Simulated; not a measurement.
# Rh8Y4, r2SCAN: a self-consistent calculation at fixed positions

Program: an electronic-structure code (development build), plane waves with its own PAW datasets. The cell is a slab in vacuum. It was generated, and needn't be a real material.

## Input

Lengths are in Å, energies in eV and positions fractional. Keys for the starting density, mixing and convergence are left out.

```yaml
crystal:
  lattice:
    - [5.004455, 0.0, 0.0]
    - [2.47551, -4.468203, 0.0]
    - [0.0, 0.0, 23.91420524]
  atoms:
    - { symbol: Rh, position: [0.686352, 0.725088, 0.35724052] }
    - { symbol: Rh, position: [0.03984, 0.028578, 0.53342729] }
    - { symbol: Rh, position: [0.185394, 0.677332, 0.35543728] }
    - { symbol: Rh, position: [0.537892, 0.023567, 0.53452425] }
    - { symbol: Rh, position: [0.683607, 0.203135, 0.35704091] }
    - { symbol: Rh, position: [0.009795, 0.527212, 0.5345959] }
    - { symbol: Rh, position: [0.885303, 0.852904, 0.45200179] }
    - { symbol: Rh, position: [0.24063, 0.187741, 0.61987354] }
    - { symbol: "Y", position: [0.237801, 0.161925, 0.42499587] }
    - { symbol: "Y", position: [0.563185, 0.522952, 0.60050025] }
    - { symbol: "Y", position: [0.578893, 0.551879, 0.47324912] }
    - { symbol: "Y", position: [0.940503, 0.84878, 0.64456272] }
kpoints:
  mp_grid: { grid: [4, 4, 1], shift: [0.5, 0.0, 0.0] }
magnetization:
  spin_polarized: false
scf:
  occupations: { method: methfessel_paxton, width: 0.108 }
  lower_state_search: "off"
hamiltonian:
  pseudopotentials: { kind: paw }
  xc: r2scan
efield:
  axis: 3
  dipole_correction: true
basis:
  ecutwfc: 500
```

## Result

- Free energy: -66761.3157 eV per cell, -5563.4430 eV per atom (its zero depends on the PAW datasets)
- Energy extrapolated to zero smearing: -66761.3116 eV per cell
- Valence electrons: 180
- k-points at the start of the run: 8
- Spin: not polarised

Electrons near each atom are the smooth valence density's integral over a sphere (radii in Å: Rh 1.40, Y 1.40). The spheres may overlap, only waves up to 11 Å⁻¹ are summed, and the values aren't ionic charges.

| Atom | Electrons |
|---|---|
| Rh 1 | 16.44 |
| Rh 2 | 16.85 |
| Rh 3 | 16.37 |
| Rh 4 | 16.87 |
| Rh 5 | 16.35 |
| Rh 6 | 16.87 |
| Rh 7 | 16.74 |
| Rh 8 | 16.51 |
| Y 9 | 9.06 |
| Y 10 | 9.12 |
| Y 11 | 9.24 |
| Y 12 | 8.94 |

Long-wave Fourier components of the smooth valence density, as its integral over the cell times exp(-iG·r), in electrons:

| h k l | d, Å | Re | Im |
|---|---|---|---|
| 0 0 1 | 23.914 | -145 | -14.2 |
| 0 0 2 | 11.957 | 64.8 | 12.3 |
| 0 0 3 | 7.971 | 7.15 | 7.09 |
| 0 0 4 | 5.979 | -31.2 | -29.2 |
| 0 0 5 | 4.783 | 8.85 | 36.7 |
| 0 1 0 | 4.468 | 16.5 | 11.7 |
| 0 1 1 | 4.392 | -0.97 | -2.52 |
| 0 1 -1 | 4.392 | -29.9 | -13.7 |
| 1 0 0 | 4.378 | 13.0 | 8.31 |
| 1 1 0 | 4.355 | -12.1 | 15.4 |
| 1 0 1 | 4.306 | 2.39 | 0.26 |
| 1 0 -1 | 4.306 | -27.9 | -12.9 |
| 1 1 1 | 4.285 | 23.1 | -20.4 |
| 1 1 -1 | 4.285 | 1.79 | -0.38 |

This state isn't known to be the ground state.
